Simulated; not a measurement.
# Ca4Co4O12, PBE +U: a self-consistent calculation at fixed positions

Program: an electronic-structure code (development build), plane waves with its own PAW datasets. The cell is a known structure type with other elements put in, at an estimated volume. It was generated, and needn't be a real material. It carries a charge of -1 e.

## Input

Lengths are in Å, energies in eV and positions fractional. Keys for the starting density, mixing and convergence are left out.

```yaml
crystal:
  lattice:
    - [4.59744456, -4.82833654, 0.0]
    - [1.53248119, -4.82833654, -7.1333704]
    - [3.06496337, 0.0, -7.1333704]
  atoms:
    - { symbol: Ca, position: [0.36836, 0.13108, 0.88192] }
    - { symbol: Ca, position: [0.86836, 0.63108, 0.38192] }
    - { symbol: Ca, position: [0.36864, 0.13192, 0.38108] }
    - { symbol: Ca, position: [0.86864, 0.63192, 0.88108] }
    - { symbol: Co, position: [0.1194, 0.8802, 0.8808] }
    - { symbol: Co, position: [0.6194, 0.3802, 0.3808] }
    - { symbol: Co, position: [0.3696, 0.6308, 0.6302] }
    - { symbol: Co, position: [0.8696, 0.1308, 0.1302] }
    - { symbol: O, position: [0.0333, 0.11576, 0.89217] }
    - { symbol: O, position: [0.5333, 0.61576, 0.39217] }
    - { symbol: O, position: [0.20877, 0.64217, 0.86576] }
    - { symbol: O, position: [0.70877, 0.14217, 0.36576] }
    - { symbol: O, position: [0.28146, 0.46108, 0.34727] }
    - { symbol: O, position: [0.78146, 0.96108, 0.84727] }
    - { symbol: O, position: [0.16019, 0.09727, 0.21108] }
    - { symbol: O, position: [0.66019, 0.59727, 0.71108] }
    - { symbol: O, position: [0.08383, 0.66607, 0.54122] }
    - { symbol: O, position: [0.58383, 0.16607, 0.04122] }
    - { symbol: O, position: [0.45888, 0.79122, 0.91607] }
    - { symbol: O, position: [0.95888, 0.29122, 0.41607] }
kpoints:
  mp_grid: { grid: [4, 4, 4], shift: [0.5, 0.0, 0.5] }
magnetization:
  spin_polarized: true
scf:
  occupations: { method: fermi_dirac }
hamiltonian:
  pseudopotentials: { kind: paw }
  xc: pbe
  hubbard:
    projectors: all-electron-ortho-atomic
    sites: [{ species: Co, l: d, u_eff: 5.92 }]
total_charge: -1
basis:
  ecutwfc: 420
```

## Result

- Free energy: -34562.1705 eV per cell, -1728.1085 eV per atom (its zero depends on the PAW datasets)
- Energy extrapolated to zero smearing: -34562.0825 eV per cell
- Valence electrons: 181
- k-points at the start of the run: 20
- Spin: collinear
- Total spin moment of the cell: about 5.0 μB

Electrons near each atom are the smooth valence density's integral over a sphere (radii in Å: Ca 1.40, Co 1.39, O 0.95). The spheres may overlap, only waves up to 11 Å⁻¹ are summed, and the values aren't ionic charges. The spin moments are the program's own, from other spheres that don't overlap.

| Atom | Electrons | Spin moment, μB |
|---|---|---|
| Ca 1 | 8.78 | 0.00 |
| Ca 2 | 8.78 | 0.00 |
| Ca 3 | 8.78 | 0.00 |
| Ca 4 | 8.78 | 0.00 |
| Co 5 | 17.29 | 1.84 |
| Co 6 | 17.29 | 1.84 |
| Co 7 | 17.29 | 1.84 |
| Co 8 | 17.29 | 1.84 |
| O 9 | 5.69 | -0.16 |
| O 10 | 5.69 | -0.16 |
| O 11 | 5.69 | -0.16 |
| O 12 | 5.69 | -0.16 |
| O 13 | 5.64 | -0.27 |
| O 14 | 5.64 | -0.27 |
| O 15 | 5.64 | -0.27 |
| O 16 | 5.64 | -0.27 |
| O 17 | 5.65 | -0.27 |
| O 18 | 5.65 | -0.27 |
| O 19 | 5.65 | -0.27 |
| O 20 | 5.65 | -0.27 |

Long-wave Fourier components of the smooth valence density, as the integral over the cell of the density times exp(-iG·r), in electrons:

| h k l | d, Å | Re | Im |
|---|---|---|---|
| 1 1 0 | 4.828 | 40.1 | 0.00 |
| 1 2 1 | 3.998 | -0.33 | -3.89 |
| 1 0 -1 | 3.998 | 0.33 | -3.89 |
| 0 2 2 | 3.567 | -39.0 | 4.28 |
| 1 0 1 | 2.921 | 39.8 | 0.00 |
| 2 1 1 | 2.921 | 39.8 | 0.00 |
| 1 3 2 | 2.869 | -58.4 | 8.62 |
| 1 -1 -2 | 2.869 | -58.4 | -8.62 |
| 1 -1 0 | 2.703 | 1.15 | -5.64 |
| 1 1 2 | 2.703 | -1.15 | -5.64 |
| 2 0 0 | 2.703 | -1.15 | 5.64 |
| 2 2 2 | 2.703 | 1.15 | 5.64 |
| 2 2 0 | 2.414 | 27.2 | 0.00 |
| 2 3 1 | 2.287 | 0.36 | -13.8 |

This state isn't known to be the ground state.
